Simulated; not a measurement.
# Rb2KF6Tl, a composed functional: a self-consistent calculation at fixed positions

Program: an electronic-structure code (development build), plane waves with its own PAW datasets. The cell is a known structure type with other elements put in, at an estimated volume. It was generated, and needn't be a real material.

## Input

Lengths are in Å, energies in eV and positions fractional. Keys for the starting density, mixing and convergence are left out.

```yaml
crystal:
  lattice:
    - [0.0, 4.5938, 4.5938]
    - [4.5938, 0.0, 4.5938]
    - [4.5938, 4.5938, 0.0]
  atoms:
    - { symbol: Rb, position: [0.25, 0.25, 0.25] }
    - { symbol: Rb, position: [0.75, 0.75, 0.75] }
    - { symbol: K, position: [0.5, 0.5, 0.5] }
    - { symbol: F, position: [0.78, 0.22, 0.22] }
    - { symbol: F, position: [0.22, 0.78, 0.22] }
    - { symbol: F, position: [0.22, 0.78, 0.78] }
    - { symbol: F, position: [0.78, 0.22, 0.78] }
    - { symbol: F, position: [0.22, 0.22, 0.78] }
    - { symbol: F, position: [0.78, 0.78, 0.22] }
    - { symbol: Tl, position: [0.0, 0.0, 0.0] }
kpoints:
  mp_grid: { grid: [2, 2, 2], shift: [0, 0, 0] }
magnetization:
  spin_polarized: false
scf:
  occupations: { method: gaussian, width: 0.0661 }
hamiltonian:
  pseudopotentials: { kind: paw }
  xc: { exchange: pbesol, correlation: pbesol, exx: { coeff: 0.405 } }
total_charge: -1
basis:
  ecutwfc: 420
```

## Result

The hybrid ran on the mesh above. Its free energy and density were then corrected to a 4×4×4 mesh, by adding the change that a PBEsol run showed between the two meshes.

- Free energy: -24202.5060 eV per cell, -2420.2506 eV per atom (its zero depends on the PAW datasets)
- Valence electrons: 83
- k-points at the start of the run: 3
- Spin: not polarised

Electrons near each atom are the smooth valence density's integral over a sphere (radii in Å: Rb 1.40, K 1.40, F 0.96, Tl 1.40). The spheres may overlap, only waves up to 11 Å⁻¹ are summed, and the values aren't ionic charges.

| Atom | Electrons |
|---|---|
| Rb 1 | 7.46 |
| Rb 2 | 7.46 |
| K 3 | 7.92 |
| F 4 | 6.80 |
| F 5 | 6.80 |
| F 6 | 6.80 |
| F 7 | 6.80 |
| F 8 | 6.80 |
| F 9 | 6.80 |
| Tl 10 | 12.01 |

Long-wave Fourier components of the smooth valence density, as its integral over the cell times exp(-iG·r), in electrons:

| h k l | d, Å | Re | Im |
|---|---|---|---|
| 0 0 1 | 5.304 | 10.5 | 0.00 |
| 0 1 0 | 5.304 | 10.5 | 0.00 |
| 1 0 0 | 5.304 | 10.5 | 0.00 |
| 1 1 1 | 5.304 | 10.5 | 0.00 |
| 0 1 1 | 4.594 | 17.8 | 0.00 |
| 1 0 1 | 4.594 | 17.8 | 0.00 |
| 1 1 0 | 4.594 | 17.8 | 0.00 |
| 0 1 -1 | 3.248 | 12.0 | 0.00 |
| 1 0 -1 | 3.248 | 12.0 | 0.00 |
| 1 1 2 | 3.248 | 12.0 | 0.00 |
| 1 2 1 | 3.248 | 12.0 | 0.00 |
| 1 -1 0 | 3.248 | 12.0 | 0.00 |
| 2 1 1 | 3.248 | 12.0 | 0.00 |
| 0 1 2 | 2.770 | -0.04 | 0.00 |

This state isn't known to be the ground state.
